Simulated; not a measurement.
# S4O4, PBE: a self-consistent calculation at fixed positions

Program: an electronic-structure code (development build), plane waves with its own PAW datasets. The cell is disordered. It was generated, and needn't be a real material.

## Input

Lengths are in Å, energies in eV and positions fractional. Keys for the starting density, mixing and convergence are left out.

```yaml
crystal:
  lattice:
    - [5.968039, -0.245925, -0.451206]
    - [-0.296634, 4.530606, 0.708945]
    - [-0.404801, -0.251832, 4.73176]
  atoms:
    - { symbol: S, position: [0.222841, 0.869452, 0.010267] }
    - { symbol: S, position: [0.757768, 0.304934, 0.547732] }
    - { symbol: S, position: [0.976685, 0.326054, 0.08409] }
    - { symbol: S, position: [0.675378, 0.829059, 0.216338] }
    - { symbol: O, position: [0.779401, 0.785581, 0.746512] }
    - { symbol: O, position: [0.410924, 0.84897, 0.57509] }
    - { symbol: O, position: [0.358307, 0.307521, 0.351764] }
    - { symbol: O, position: [0.056038, 0.95371, 0.499841] }
kpoints:
  mp_grid: { grid: [3, 4, 4], shift: [0.5, 0.0, 0.0] }
magnetization:
  spin_polarized: false
scf:
  occupations: { method: fermi_dirac }
  lower_state_search: "off"
hamiltonian:
  pseudopotentials: { kind: paw }
  xc: pbe
basis:
  ecutwfc: 420
```

## Result

- Free energy: -5855.8408 eV per cell, -731.9801 eV per atom (its zero depends on the PAW datasets)
- Energy extrapolated to zero smearing: -5855.7031 eV per cell
- Valence electrons: 48
- k-points at the start of the run: 26
- Spin: not polarised

Electrons near each atom are the smooth valence density's integral over a sphere (radii in Å: S 1.32, O 0.95). The spheres may overlap, only waves up to 11 Å⁻¹ are summed, and the values aren't ionic charges.

| Atom | Electrons |
|---|---|
| S 1 | 4.67 |
| S 2 | 4.72 |
| S 3 | 4.79 |
| S 4 | 4.75 |
| O 5 | 5.24 |
| O 6 | 5.16 |
| O 7 | 5.19 |
| O 8 | 5.21 |

Long-wave Fourier components of the smooth valence density, as its integral over the cell times exp(-iG·r), in electrons:

| h k l | d, Å | Re | Im |
|---|---|---|---|
| 1 0 0 | 5.885 | 1.54 | 1.15 |
| 0 0 1 | 4.677 | -8.63 | -1.68 |
| 0 1 0 | 4.545 | 8.67 | 4.98 |
| 1 0 -1 | 3.956 | 8.69 | -0.70 |
| 1 -1 0 | 3.788 | 3.64 | -0.54 |
| 1 1 0 | 3.433 | -1.02 | -4.47 |
| 1 0 1 | 3.425 | -1.08 | 2.37 |
| 0 1 1 | 3.417 | -11.3 | 3.35 |
| 1 -1 -1 | 3.223 | -4.02 | 5.10 |
| 0 1 -1 | 3.122 | 3.62 | -1.83 |
| 2 0 0 | 2.942 | -3.34 | 5.08 |
| 1 1 -1 | 2.791 | -5.93 | -1.05 |
| 1 1 1 | 2.744 | -1.31 | 0.21 |
| 1 -1 1 | 2.726 | -1.82 | 0.82 |

This state isn't known to be the ground state.
